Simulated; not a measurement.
# Fe2ScGdDy2, a composed functional: a self-consistent calculation at fixed positions

Program: an electronic-structure code (development build), plane waves with its own PAW datasets. The cell is a crystal's, with a point defect. It was generated, and needn't be a real material.

## Input

Lengths are in Å, energies in eV and positions fractional. Keys for the starting density, mixing and convergence are left out.

```yaml
crystal:
  lattice:
    - [4.40169, -0.053594, 0.077029]
    - [-0.053594, 4.296551, 0.049489]
    - [0.129518, 0.083212, 7.367582]
  atoms:
    - { symbol: Fe, position: [0.99734, 0.053958, 0.987838] }
    - { symbol: Fe, position: [0.486779, 0.493937, 0.995769] }
    - { symbol: Sc, position: [0.534856, 0.98724, 0.762726] }
    - { symbol: Gd, position: [0.017178, 0.504422, 0.239136] }
    - { symbol: Dy, position: [0.490182, 0.029632, 0.240363] }
    - { symbol: Dy, position: [0.009704, 0.499918, 0.770515] }
kpoints:
  mp_grid: { grid: [4, 4, 3], shift: [0.0, 0.5, 0.5] }
magnetization:
  spin_polarized: false
scf:
  occupations: { method: fermi_dirac }
  lower_state_search: standard
hamiltonian:
  pseudopotentials: { kind: paw }
  xc: { exchange: r2scan, correlation: pbe }
basis:
  ecutwfc: 500
```

## Result

- Free energy: -41668.6820 eV per cell, -6944.7803 eV per atom (its zero depends on the PAW datasets)
- Energy extrapolated to zero smearing: -41668.3474 eV per cell
- Valence electrons: 101
- k-points at the start of the run: 24
- Spin: not polarised

Electrons near each atom are the smooth valence density's integral over a sphere (radii in Å: Fe 1.40, Sc 1.40, Gd 1.40, Dy 1.40). The spheres may overlap, only waves up to 11 Å⁻¹ are summed, and the values aren't ionic charges.

| Atom | Electrons |
|---|---|
| Fe 1 | 15.83 |
| Fe 2 | 15.80 |
| Sc 3 | 9.55 |
| Gd 4 | 16.08 |
| Dy 5 | 18.01 |
| Dy 6 | 18.06 |

Long-wave Fourier components of the smooth valence density, as its integral over the cell times exp(-iG·r), in electrons:

| h k l | d, Å | Re | Im |
|---|---|---|---|
| 0 0 1 | 7.363 | 35.6 | -4.89 |
| 1 0 0 | 4.399 | 5.58 | -2.50 |
| 0 1 0 | 4.295 | -6.41 | -6.89 |
| 1 0 1 | 3.837 | -1.72 | 8.94 |
| 0 1 1 | 3.748 | -4.58 | -13.1 |
| 1 0 -1 | 3.718 | 4.18 | -10.8 |
| 0 0 2 | 3.681 | -22.1 | 4.07 |
| 0 1 -1 | 3.672 | 0.56 | 3.33 |
| 1 -1 0 | 3.112 | -19.5 | 5.04 |
| 1 1 0 | 3.035 | -19.4 | 2.36 |
| 1 -1 1 | 2.875 | 13.0 | 9.76 |
| 1 0 2 | 2.874 | -4.22 | 3.89 |
| 1 -1 -1 | 2.858 | 22.8 | -0.60 |
| 1 1 1 | 2.847 | 19.4 | 3.36 |

This state isn't known to be the ground state.
